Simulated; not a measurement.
# Mn4Bi4, PBEsol with spin-orbit coupling: a self-consistent calculation at fixed positions

Program: an electronic-structure code (development build), plane waves with its own PAW datasets. The cell is strained, with displaced atoms. It was generated, and needn't be a real material.

## Input

Lengths are in Å, energies in eV and positions fractional. Keys for the starting density, mixing and convergence are left out.

```yaml
crystal:
  lattice:
    - [6.440343, 3.682054, 0.001629]
    - [-2.113182, 3.623859, 0.033004]
    - [4.254435, 0.070448, 6.055289]
  atoms:
    - { symbol: Mn, position: [0.976928, 0.056345, 0.020019] }
    - { symbol: Mn, position: [0.498276, 0.463154, 0.982294] }
    - { symbol: Mn, position: [0.259193, 0.808089, 0.510613] }
    - { symbol: Mn, position: [0.756873, 0.347893, 0.525008] }
    - { symbol: Bi, position: [0.0139, 0.617377, 0.259985] }
    - { symbol: Bi, position: [0.517253, 0.162198, 0.284281] }
    - { symbol: Bi, position: [0.439305, 0.849998, 0.749173] }
    - { symbol: Bi, position: [0.958747, 0.391683, 0.763104] }
kpoints:
  mp_grid: { grid: [3, 5, 3], shift: [0.0, 0.0, 0.5] }
magnetization:
  noncollinear: true
  spin_orbit: true
scf:
  occupations: { method: gaussian, width: 0.0447 }
hamiltonian:
  pseudopotentials: { kind: paw_fr }
  xc: pbesol
basis:
  ecutwfc: 420
```

## Result

- Free energy: -64598.4006 eV per cell, -8074.8001 eV per atom (its zero depends on the PAW datasets)
- Energy extrapolated to zero smearing: -64598.3865 eV per cell
- Valence electrons: 120
- k-points at the start of the run: 23
- Spin: spinor wavefunctions, with every site's spin moment under 0.01 μB

Electrons near each atom are the smooth valence density's integral over a sphere (radii in Å: Mn 1.40, Bi 1.40). The spheres may overlap, only waves up to 11 Å⁻¹ are summed, and the values aren't ionic charges.

| Atom | Electrons |
|---|---|
| Mn 1 | 14.27 |
| Mn 2 | 14.11 |
| Mn 3 | 14.32 |
| Mn 4 | 14.38 |
| Bi 5 | 12.97 |
| Bi 6 | 12.91 |
| Bi 7 | 12.95 |
| Bi 8 | 12.93 |

Long-wave Fourier components of the smooth valence density, as the integral over the cell of the density times exp(-iG·r), in electrons:

| h k l | d, Å | Re | Im |
|---|---|---|---|
| 1 0 1 | 6.332 | 3.79 | -1.02 |
| 1 0 0 | 6.329 | 0.18 | 0.64 |
| 0 0 1 | 6.070 | -2.51 | 3.11 |
| 0 1 0 | 3.984 | -7.16 | -5.52 |
| 0 1 -1 | 3.946 | 3.70 | -4.44 |
| 2 0 1 | 3.709 | 28.7 | -3.97 |
| 1 -1 1 | 3.665 | 23.1 | 9.25 |
| 1 1 0 | 3.638 | 23.6 | -12.9 |
| 1 0 2 | 3.554 | 0.31 | -4.56 |
| 1 0 -1 | 3.552 | 1.84 | 4.25 |
| 2 0 2 | 3.166 | -27.6 | 8.75 |
| 2 0 0 | 3.164 | 29.2 | 12.2 |
| 1 -1 0 | 3.156 | -25.7 | -10.1 |
| 1 1 1 | 3.140 | 32.1 | 12.8 |

A later search on this cell and these settings reached a lower state, so the state above isn't the ground state.
